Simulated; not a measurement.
# K2Sn2Si2, PBE: a self-consistent calculation at fixed positions

Program: an electronic-structure code (development build), plane waves with its own PAW datasets. The cell is a known structure type with other elements put in, then strained and with its atoms displaced. It was generated, and needn't be a real material.

## Input

Lengths are in Å, energies in eV and positions fractional. Keys for the starting density, mixing and convergence are left out.

```yaml
crystal:
  lattice:
    - [2.118958, 3.60104, 0.067298]
    - [-2.022028, 3.545078, -0.100373]
    - [0.506521, -0.057686, 12.065058]
  atoms:
    - { symbol: K, position: [0.301643, 0.317552, 0.694323] }
    - { symbol: K, position: [0.682306, 0.675129, 0.221122] }
    - { symbol: Sn, position: [0.026586, 0.951122, 0.018186] }
    - { symbol: Sn, position: [0.024187, 0.034167, 0.515778] }
    - { symbol: Si, position: [0.397617, 0.318877, 0.379169] }
    - { symbol: Si, position: [0.687542, 0.631043, 0.853349] }
kpoints:
  mp_grid: { grid: [5, 5, 2], shift: [0.5, 0.5, 0.5] }
magnetization:
  spin_polarized: false
scf:
  occupations: { method: fermi_dirac }
  lower_state_search: "off"
hamiltonian:
  pseudopotentials: { kind: paw }
  xc: pbe
basis:
  ecutwfc: 420
```

## Result

- Free energy: -16392.9165 eV per cell, -2732.1527 eV per atom (its zero depends on the PAW datasets)
- Energy extrapolated to zero smearing: -16392.8641 eV per cell
- Valence electrons: 54
- k-points at the start of the run: 25
- Spin: not polarised

Electrons near each atom are the smooth valence density's integral over a sphere (radii in Å: K 1.40, Sn 1.40, Si 1.40). The spheres may overlap, only waves up to 11 Å⁻¹ are summed, and the values aren't ionic charges.

| Atom | Electrons |
|---|---|
| K 1 | 7.97 |
| K 2 | 7.93 |
| Sn 3 | 12.07 |
| Sn 4 | 12.19 |
| Si 5 | 2.99 |
| Si 6 | 2.85 |

Long-wave Fourier components of the smooth valence density, as its integral over the cell times exp(-iG·r), in electrons:

| h k l | d, Å | Re | Im |
|---|---|---|---|
| 0 0 1 | 12.034 | -1.88 | -0.18 |
| 0 0 2 | 6.017 | 9.99 | -6.70 |
| 0 0 3 | 4.011 | 1.52 | 1.06 |
| 1 0 0 | 3.619 | 12.3 | -2.67 |
| 1 1 0 | 3.572 | 9.10 | -2.46 |
| 0 1 0 | 3.533 | 11.2 | 0.36 |
| 1 0 1 | 3.531 | 9.12 | 5.13 |
| 0 1 -1 | 3.462 | -8.55 | 9.17 |
| 1 1 -1 | 3.435 | 6.47 | 1.39 |
| 1 1 1 | 3.414 | -4.27 | -0.29 |
| 1 0 -1 | 3.403 | -7.66 | 3.16 |
| 0 1 1 | 3.322 | 8.30 | 8.52 |
| 1 0 2 | 3.197 | 17.5 | -6.89 |
| 0 1 -2 | 3.153 | 21.0 | 2.27 |

This state isn't known to be the ground state.
